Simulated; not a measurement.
# NaCl2H2, a composed functional: a self-consistent calculation at fixed positions

Program: an electronic-structure code (development build), plane waves with its own PAW datasets. The system is an isolated atom, molecule or cluster in a periodic box.

## Input

Lengths are in Å, energies in eV and positions fractional. Keys for the starting density, mixing and convergence are left out.

```yaml
crystal:
  lattice:
    - [14.107048, 0.0, 0.0]
    - [0.0, 14.107048, 0.0]
    - [0.0, 0.0, 14.107048]
  atoms:
    - { symbol: Na, position: [0.5, 0.5, 0.5] }
    - { symbol: Cl, position: [0.601169348, 0.601169348, 0.601169348] }
    - { symbol: Cl, position: [0.601169348, 0.398830652, 0.398830652] }
    - { symbol: H, position: [0.421637833, 0.578362167, 0.421637833] }
    - { symbol: H, position: [0.421637833, 0.421637833, 0.578362167] }
kpoints:
  mp_grid: { grid: [1, 1, 1], shift: [0.0, 0.0, 0.0] }
magnetization:
  spin_polarized: false
scf:
  occupations: { method: fermi_dirac }
  lower_state_search: "off"
hamiltonian:
  pseudopotentials: { kind: paw }
  xc: { exchange: { pbe: 0.5, rpw86: 0.5 }, correlation: pbe }
basis:
  ecutwfc: 420
```

## Result

- Free energy: -3692.4593 eV per cell, -738.4919 eV per atom (its zero depends on the PAW datasets)
- Energy extrapolated to zero smearing: -3692.2506 eV per cell
- Valence electrons: 25
- k-points at the start of the run: 1
- Spin: not polarised

Electrons near each atom are the smooth valence density's integral over a sphere (radii in Å: Na 1.40, Cl 1.28, H 0.66). The spheres may overlap, only waves up to 11 Å⁻¹ are summed, and the values aren't ionic charges.

| Atom | Electrons |
|---|---|
| Na 1 | 8.50 |
| Cl 2 | 5.98 |
| Cl 3 | 5.98 |
| H 4 | 0.46 |
| H 5 | 0.46 |

Long-wave Fourier components of the smooth valence density, as its integral over the cell times exp(-iG·r), in electrons:

| h k l | d, Å | Re | Im |
|---|---|---|---|
| 0 0 1 | 14.107 | -21.4 | 0.00 |
| 0 1 0 | 14.107 | -21.4 | 0.00 |
| 1 0 0 | 14.107 | -21.4 | 7.33 |
| 0 1 1 | 9.975 | 14.2 | 0.00 |
| 0 1 -1 | 9.975 | 22.8 | 0.00 |
| 1 0 1 | 9.975 | 18.5 | -5.63 |
| 1 0 -1 | 9.975 | 18.5 | -5.63 |
| 1 1 0 | 9.975 | 18.5 | -5.63 |
| 1 -1 0 | 9.975 | 18.5 | -5.63 |
| 1 1 1 | 8.145 | -12.9 | 1.42 |
| 1 1 -1 | 8.145 | -19.6 | 7.20 |
| 1 -1 1 | 8.145 | -19.6 | 7.20 |
| 1 -1 -1 | 8.145 | -12.9 | 1.42 |
| 0 0 2 | 7.053 | 12.8 | 0.00 |

This state isn't known to be the ground state.
